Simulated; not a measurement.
# Ag2Ho, PBE: a self-consistent calculation at fixed positions

Program: an electronic-structure code (development build), plane waves with its own PAW datasets. The cell is strained, with displaced atoms. It was generated, and needn't be a real material.

## Input

Lengths are in Å, energies in eV and positions fractional. Keys for the starting density, mixing and convergence are left out.

```yaml
crystal:
  lattice:
    - [0.029746, 3.726542, -0.033581]
    - [3.76096, 0.029746, -0.026736]
    - [1.928713, 1.920044, -4.706854]
  atoms:
    - { symbol: Ag, position: [0.288131, 0.35843, 0.371799] }
    - { symbol: Ag, position: [0.749782, 0.672692, 0.610735] }
    - { symbol: Ho, position: [0.018953, 0.9974, 0.934082] }
kpoints:
  mp_grid: { grid: [5, 5, 4], shift: [0.5, 0.0, 0.5] }
magnetization:
  spin_polarized: false
scf:
  occupations: { method: fermi_dirac }
  lower_state_search: "off"
hamiltonian:
  pseudopotentials: { kind: paw }
  xc: pbe
basis:
  ecutwfc: 420
```

## Result

- Free energy: -26498.2146 eV per cell, -8832.7382 eV per atom (its zero depends on the PAW datasets)
- Energy extrapolated to zero smearing: -26497.8533 eV per cell
- Valence electrons: 59
- k-points at the start of the run: 50
- Spin: not polarised

Electrons near each atom are the smooth valence density's integral over a sphere (radii in Å: Ag 1.40, Ho 1.40). The spheres may overlap, only waves up to 11 Å⁻¹ are summed, and the values aren't ionic charges.

| Atom | Electrons |
|---|---|
| Ag 1 | 18.18 |
| Ag 2 | 18.20 |
| Ho 3 | 19.00 |

Long-wave Fourier components of the smooth valence density, as its integral over the cell times exp(-iG·r), in electrons:

| h k l | d, Å | Re | Im |
|---|---|---|---|
| 0 0 1 | 4.676 | -7.62 | 5.60 |
| 0 1 1 | 3.506 | 8.91 | 6.44 |
| 1 0 1 | 3.482 | -2.17 | 5.40 |
| 0 1 0 | 3.472 | -0.41 | 1.72 |
| 1 0 0 | 3.440 | 11.4 | -1.37 |
| 1 1 1 | 2.668 | 34.5 | 0.14 |
| 1 -1 0 | 2.626 | 32.5 | -2.10 |
| 0 1 2 | 2.417 | 24.2 | 8.76 |
| 1 0 2 | 2.412 | 29.1 | 7.23 |
| 0 1 -1 | 2.384 | 30.2 | -7.39 |
| 1 0 -1 | 2.370 | 25.1 | -8.42 |
| 1 1 2 | 2.340 | -5.58 | 8.97 |
| 0 0 2 | 2.338 | 8.88 | 8.38 |
| 1 1 0 | 2.295 | -3.72 | 2.09 |

This state isn't known to be the ground state.
